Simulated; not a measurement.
# Ag2O2, a composed functional: a self-consistent calculation at fixed positions

Program: an electronic-structure code (development build), plane waves with its own PAW datasets. The cell is a known structure type with other elements put in, then strained and with its atoms displaced. It was generated, and needn't be a real material.

## Input

Lengths are in Å, energies in eV and positions fractional. Keys for the starting density, mixing and convergence are left out.

```yaml
crystal:
  lattice:
    - [3.212537, -0.033829, -0.020111]
    - [-1.635565, 2.80115, 0.000127]
    - [-1.657039, 0.921614, 6.507634]
  atoms:
    - { symbol: Ag, position: [0.998699, 0.981503, 0.003459] }
    - { symbol: O, position: [0.122231, 0.907267, 0.342253] }
    - { symbol: O, position: [0.900914, 0.124461, 0.657891] }
    - { symbol: Ag, position: [0.486597, 0.492216, 0.498511] }
kpoints:
  mp_grid: { grid: [7, 6, 3], shift: [0.5, 0.0, 0.0] }
magnetization:
  spin_polarized: false
scf:
  occupations: { method: gaussian, width: 0.1668 }
  lower_state_search: "off"
hamiltonian:
  pseudopotentials: { kind: paw }
  xc:
    exchange: { pbe: { weight: 1.0, kappa: 1.142, mu: 0.1015 } }
    correlation: lda
basis:
  ecutwfc: 420
```

## Result

- Free energy: -16224.2827 eV per cell, -4056.0707 eV per atom (its zero depends on the PAW datasets)
- Energy extrapolated to zero smearing: -16224.2613 eV per cell
- Valence electrons: 50
- k-points at the start of the run: 64
- Spin: not polarised

Electrons near each atom are the smooth valence density's integral over a sphere (radii in Å: Ag 1.40, O 0.95). The spheres may overlap, only waves up to 11 Å⁻¹ are summed, and the values aren't ionic charges.

| Atom | Electrons |
|---|---|
| Ag 1 | 17.91 |
| O 2 | 5.57 |
| O 3 | 5.55 |
| Ag 4 | 18.38 |

Long-wave Fourier components of the smooth valence density, as its integral over the cell times exp(-iG·r), in electrons:

| h k l | d, Å | Re | Im |
|---|---|---|---|
| 0 0 1 | 6.500 | -6.13 | -0.53 |
| 0 0 2 | 3.250 | 22.8 | -0.33 |
| 1 -1 -1 | 2.782 | 6.03 | -1.16 |
| 0 1 0 | 2.759 | 6.43 | 0.16 |
| 1 0 0 | 2.724 | 6.42 | -1.34 |
| 1 -1 0 | 2.693 | 24.6 | -0.80 |
| 0 1 1 | 2.672 | 23.7 | 1.65 |
| 1 0 -1 | 2.663 | 23.8 | 1.11 |
| 1 -1 -2 | 2.441 | 13.8 | -0.71 |
| 0 1 -1 | 2.425 | 13.8 | 2.57 |
| 1 0 1 | 2.385 | 13.6 | 1.33 |
| 1 -1 1 | 2.271 | -6.41 | -1.88 |
| 1 0 -2 | 2.267 | -6.14 | 0.32 |
| 0 1 2 | 2.258 | -6.07 | 0.67 |

This state isn't known to be the ground state.
